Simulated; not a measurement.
# InSe, PBE: a self-consistent calculation at fixed positions

Program: an electronic-structure code (development build), plane waves with its own PAW datasets. The cell is a known structure type with other elements put in, then strained and with its atoms displaced. It was generated, and needn't be a real material.

## Input

Lengths are in Å, energies in eV and positions fractional. Keys for the starting density, mixing and convergence are left out.

```yaml
crystal:
  lattice:
    - [0.001646, 3.002569, 2.956911]
    - [2.941894, -0.000555, 2.959111]
    - [2.934064, 2.996938, 0.007276]
  atoms:
    - { symbol: In, position: [0.051783, 0.041004, 0.928695] }
    - { symbol: Se, position: [0.47626, 0.507, 0.445259] }
kpoints:
  mp_grid: { grid: [5, 5, 5], shift: [0.5, 0.0, 0.0] }
magnetization:
  spin_polarized: false
scf:
  occupations: { method: fermi_dirac }
  lower_state_search: "off"
hamiltonian:
  pseudopotentials: { kind: paw }
  xc: pbe
basis:
  ecutwfc: 420
```

## Result

- Free energy: -11067.7020 eV per cell, -5533.8510 eV per atom (its zero depends on the PAW datasets)
- Energy extrapolated to zero smearing: -11067.6890 eV per cell
- Valence electrons: 29
- k-points at the start of the run: 63
- Spin: not polarised

Electrons near each atom are the smooth valence density's integral over a sphere (radii in Å: In 1.40, Se 1.40). The spheres may overlap, only waves up to 11 Å⁻¹ are summed, and the values aren't ionic charges.

| Atom | Electrons |
|---|---|
| In 1 | 11.35 |
| Se 2 | 15.00 |

Long-wave Fourier components of the smooth valence density, as its integral over the cell times exp(-iG·r), in electrons:

| h k l | d, Å | Re | Im |
|---|---|---|---|
| 0 1 0 | 3.426 | -3.69 | -1.61 |
| 1 1 1 | 3.425 | -2.32 | -6.22 |
| 1 0 0 | 3.422 | -3.72 | -4.41 |
| 0 0 1 | 3.414 | -3.56 | -0.36 |
| 1 0 1 | 3.000 | 17.1 | 6.09 |
| 1 1 0 | 2.954 | 16.9 | -2.92 |
| 0 1 1 | 2.937 | 17.5 | 4.58 |
| 2 1 1 | 2.107 | 11.3 | 2.30 |
| 0 1 -1 | 2.103 | 11.4 | -6.39 |
| 1 -1 0 | 2.101 | 13.1 | 1.21 |
| 1 1 2 | 2.097 | 10.5 | 7.35 |
| 1 2 1 | 2.086 | 12.1 | 1.25 |
| 1 0 -1 | 2.080 | 11.5 | -5.07 |
| 2 0 1 | 1.804 | -1.57 | -4.99 |

This state isn't known to be the ground state.
